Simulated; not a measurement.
# YbAu4, HSE06: a self-consistent calculation at fixed positions

Program: an electronic-structure code (development build), plane waves with its own PAW datasets. The cell matches entry 1510541 of the Crystallography Open Database, at 0.992 times its volume per atom.

## Input

Lengths are in Å, energies in eV and positions fractional. Keys for the starting density, mixing and convergence are left out.

```yaml
crystal:
  lattice:
    - [-3.30480315, 3.30480315, 2.05827209]
    - [3.30480315, -3.30480315, 2.05827209]
    - [3.30480315, 3.30480315, -2.05827209]
  atoms:
    - { symbol: Yb, position: [0.0, 0.0, 0.0], spin: 1.0 }
    - { symbol: Au, position: [0.4, 0.2, 0.6], spin: 0.0 }
    - { symbol: Au, position: [0.2, 0.6, 0.8], spin: 0.0 }
    - { symbol: Au, position: [0.6, 0.8, 0.4], spin: 0.0 }
    - { symbol: Au, position: [0.8, 0.4, 0.2], spin: 0.0 }
kpoints:
  mp_grid: { grid: [5, 5, 4], shift: [0, 0, 0] }
magnetization:
  spin_polarized: true
scf:
  occupations: { method: fermi_dirac }
hamiltonian:
  pseudopotentials: { kind: paw }
  xc: hse06
basis:
  ecutwfc: 420
```

## Result

- Free energy: -66405.0335 eV per cell, -13281.0067 eV per atom (its zero depends on the PAW datasets)
- Energy extrapolated to zero smearing: -66405.0134 eV per cell
- Valence electrons: 100
- k-points at the start of the run: 51
- Spin: collinear
- Total spin moment of the cell: about 1.0 μB

Electrons near each atom are the smooth valence density's integral over a sphere (radii in Å: Yb 1.40, Au 1.40). The spheres may overlap, only waves up to 11 Å⁻¹ are summed, and the values aren't ionic charges. The spin moments are the program's own, from other spheres that don't overlap.

| Atom | Electrons | Spin moment, μB |
|---|---|---|
| Yb 1 | 21.98 | 0.99 |
| Au 2 | 17.94 | 0.00 |
| Au 3 | 17.94 | 0.00 |
| Au 4 | 17.94 | 0.00 |
| Au 5 | 17.94 | 0.00 |

Long-wave Fourier components of the smooth valence density, as its integral over the cell times exp(-iG·r), in electrons:

| h k l | d, Å | Re | Im |
|---|---|---|---|
| 0 0 1 | 4.674 | 4.50 | 0.00 |
| 1 -1 0 | 4.674 | 4.50 | 0.00 |
| 0 1 0 | 3.494 | 4.39 | 0.00 |
| 0 1 -1 | 3.494 | 4.39 | 0.00 |
| 1 0 0 | 3.494 | 4.39 | 0.00 |
| 1 0 -1 | 3.494 | 4.39 | 0.00 |
| 1 -1 1 | 3.305 | 4.37 | 0.00 |
| 1 -1 -1 | 3.305 | 4.37 | 0.00 |
| 0 1 1 | 2.401 | 4.65 | 0.00 |
| 0 1 -2 | 2.401 | 50.7 | 0.00 |
| 1 0 1 | 2.401 | 50.7 | 0.00 |
| 1 0 -2 | 2.401 | 4.65 | 0.00 |
| 1 -2 0 | 2.401 | 50.7 | 0.00 |
| 1 -2 1 | 2.401 | 4.65 | 0.00 |

This state isn't known to be the ground state.
